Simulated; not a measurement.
# Hg2Gd2Cs2S6, r2SCAN: a self-consistent calculation at fixed positions

Program: an electronic-structure code (development build), plane waves with its own PAW datasets. The cell is a known structure type with other elements put in, then strained and with its atoms displaced. It was generated, and needn't be a real material.

## Input

Lengths are in Å, energies in eV and positions fractional. Keys for the starting density, mixing and convergence are left out.

```yaml
crystal:
  lattice:
    - [4.206695, -0.062191, -0.048215]
    - [2.218763, -7.696054, -0.070941]
    - [0.125271, -0.065567, -11.113922]
  atoms:
    - { symbol: Hg, position: [0.454596, 0.099214, 0.745798] }
    - { symbol: Hg, position: [0.541685, 0.906214, 0.250251] }
    - { symbol: Gd, position: [0.997509, 0.99365, 0.00199] }
    - { symbol: Gd, position: [0.992876, 0.000526, 0.500993] }
    - { symbol: Cs, position: [0.742594, 0.512024, 0.749296] }
    - { symbol: Cs, position: [0.243527, 0.483714, 0.249801] }
    - { symbol: S, position: [0.38428, 0.243311, 0.956403] }
    - { symbol: S, position: [0.606305, 0.759701, 0.451677] }
    - { symbol: S, position: [0.629429, 0.759541, 0.046029] }
    - { symbol: S, position: [0.373287, 0.243181, 0.543905] }
    - { symbol: S, position: [0.050577, 0.880252, 0.747125] }
    - { symbol: S, position: [0.924341, 0.127834, 0.251139] }
kpoints:
  mp_grid: { grid: [5, 3, 2], shift: [0.0, 0.0, 0.5] }
magnetization:
  spin_polarized: false
scf:
  occupations: { method: fermi_dirac, width: 0.083 }
  lower_state_search: standard
hamiltonian:
  pseudopotentials: { kind: paw }
  xc: r2scan
basis:
  ecutwfc: 500
```

## Result

- Free energy: -63155.4854 eV per cell, -5262.9571 eV per atom (its zero depends on the PAW datasets)
- Energy extrapolated to zero smearing: -63155.3730 eV per cell
- Valence electrons: 130
- k-points at the start of the run: 15
- Spin: not polarised

Electrons near each atom are the smooth valence density's integral over a sphere (radii in Å: Hg 1.40, Gd 1.40, Cs 1.40, S 1.32). The spheres may overlap, only waves up to 11 Å⁻¹ are summed, and the values aren't ionic charges.

| Atom | Electrons |
|---|---|
| Hg 1 | 18.61 |
| Hg 2 | 18.61 |
| Gd 3 | 15.68 |
| Gd 4 | 15.69 |
| Cs 5 | 6.68 |
| Cs 6 | 6.69 |
| S 7 | 5.26 |
| S 8 | 5.31 |
| S 9 | 5.30 |
| S 10 | 5.31 |
| S 11 | 5.30 |
| S 12 | 5.28 |

Long-wave Fourier components of the smooth valence density, as its integral over the cell times exp(-iG·r), in electrons:

| h k l | d, Å | Re | Im |
|---|---|---|---|
| 0 0 1 | 11.111 | -0.68 | -0.35 |
| 0 1 0 | 7.662 | 56.5 | -0.35 |
| 0 1 1 | 6.342 | 17.1 | 0.54 |
| 0 1 -1 | 6.274 | -18.1 | 1.22 |
| 0 0 2 | 5.556 | -10.4 | -1.48 |
| 0 1 2 | 4.522 | 5.67 | -0.14 |
| 0 1 -2 | 4.473 | 6.52 | 2.17 |
| 1 1 0 | 4.086 | -7.89 | 1.75 |
| 1 0 0 | 4.024 | -7.81 | 0.88 |
| 1 1 1 | 3.866 | -6.42 | 1.04 |
| 0 2 0 | 3.831 | 29.2 | 1.05 |
| 1 0 1 | 3.806 | 5.32 | 0.31 |
| 1 1 -1 | 3.804 | 6.58 | 0.17 |
| 1 0 -1 | 3.762 | -4.38 | 0.30 |

This state isn't known to be the ground state.
